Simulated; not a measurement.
# SbSr2O6Nd, PBE +U: a self-consistent calculation at fixed positions

Program: an electronic-structure code (development build), plane waves with its own PAW datasets. The cell is a known structure type with other elements put in, then strained and with its atoms displaced. It was generated, and needn't be a real material.

## Input

Lengths are in Å, energies in eV and positions fractional. Keys for the starting density, mixing and convergence are left out.

```yaml
crystal:
  lattice:
    - [-0.060316, 4.046165, 4.040687]
    - [3.979595, -0.012226, 3.992597]
    - [3.989827, 4.008306, -0.022457]
  atoms:
    - { symbol: Sb, position: [0.013275, 0.002625, 0.986796] }
    - { symbol: Sr, position: [0.228995, 0.254745, 0.258314] }
    - { symbol: Sr, position: [0.727659, 0.769975, 0.763077] }
    - { symbol: O, position: [0.758273, 0.235328, 0.243648] }
    - { symbol: O, position: [0.250445, 0.759041, 0.236263] }
    - { symbol: O, position: [0.245943, 0.774895, 0.762219] }
    - { symbol: O, position: [0.735942, 0.222112, 0.789058] }
    - { symbol: O, position: [0.211199, 0.243184, 0.802134] }
    - { symbol: O, position: [0.769342, 0.756507, 0.234154] }
    - { symbol: Nd, position: [0.493212, 0.487437, 0.514434] }
kpoints:
  mp_grid: { grid: [4, 4, 4], shift: [0.0, 0.5, 0.0] }
magnetization:
  spin_polarized: true
scf:
  occupations: { method: cold, width: 0.0867 }
hamiltonian:
  pseudopotentials: { kind: paw }
  xc: pbe
  hubbard:
    projectors: all-electron-ortho-atomic
    sites:
      - { species: Nd, l: f, u_eff: 2.35 }
      - { species: O, l: p, u_eff: 0.0 }
    v: [{ species: [Nd, O], l: [f, p], v: 1.58, r_cut: 2.506 }]
basis:
  ecutwfc: 420
```

## Result

- Free energy: -24315.8779 eV per cell, -2431.5878 eV per atom (its zero depends on the PAW datasets)
- Energy extrapolated to zero smearing: -24315.8779 eV per cell
- Valence electrons: 85
- k-points at the start of the run: 32
- Spin: collinear
- Total spin moment of the cell: about 3.0 μB

Electrons near each atom are the smooth valence density's integral over a sphere (radii in Å: Sb 1.40, Sr 1.40, O 0.95, Nd 1.40). The spheres may overlap, only waves up to 11 Å⁻¹ are summed, and the values aren't ionic charges. The spin moments are the program's own, from other spheres that don't overlap.

| Atom | Electrons | Spin moment, μB |
|---|---|---|
| Sb 1 | 14.92 | 0.00 |
| Sr 2 | 8.02 | 0.00 |
| Sr 3 | 8.03 | 0.00 |
| O 4 | 5.81 | -0.01 |
| O 5 | 5.81 | -0.01 |
| O 6 | 5.89 | 0.00 |
| O 7 | 5.83 | -0.01 |
| O 8 | 5.93 | 0.00 |
| O 9 | 5.77 | 0.00 |
| Nd 10 | 12.36 | 2.76 |

Long-wave Fourier components of the smooth valence density, as its integral over the cell times exp(-iG·r), in electrons:

| h k l | d, Å | Re | Im |
|---|---|---|---|
| 1 0 0 | 4.704 | 3.29 | -1.22 |
| 0 0 1 | 4.646 | 6.45 | 1.31 |
| 0 1 0 | 4.630 | 5.25 | -0.94 |
| 1 1 1 | 4.611 | 2.41 | -0.59 |
| 1 0 1 | 4.033 | 17.8 | -1.81 |
| 1 1 0 | 4.027 | 17.7 | -0.74 |
| 0 1 1 | 4.014 | 17.8 | 1.53 |
| 1 0 -1 | 2.868 | 14.9 | 0.81 |
| 1 -1 0 | 2.863 | 14.4 | 1.57 |
| 2 1 1 | 2.859 | 14.5 | -0.60 |
| 0 1 -1 | 2.841 | 15.1 | -2.15 |
| 1 1 2 | 2.828 | 14.3 | -0.69 |
| 1 2 1 | 2.819 | 14.4 | 1.66 |
| 2 0 1 | 2.447 | 3.12 | -0.67 |

This state isn't known to be the ground state. An open f shell has many self-consistent states, and a run often ends in a higher one.
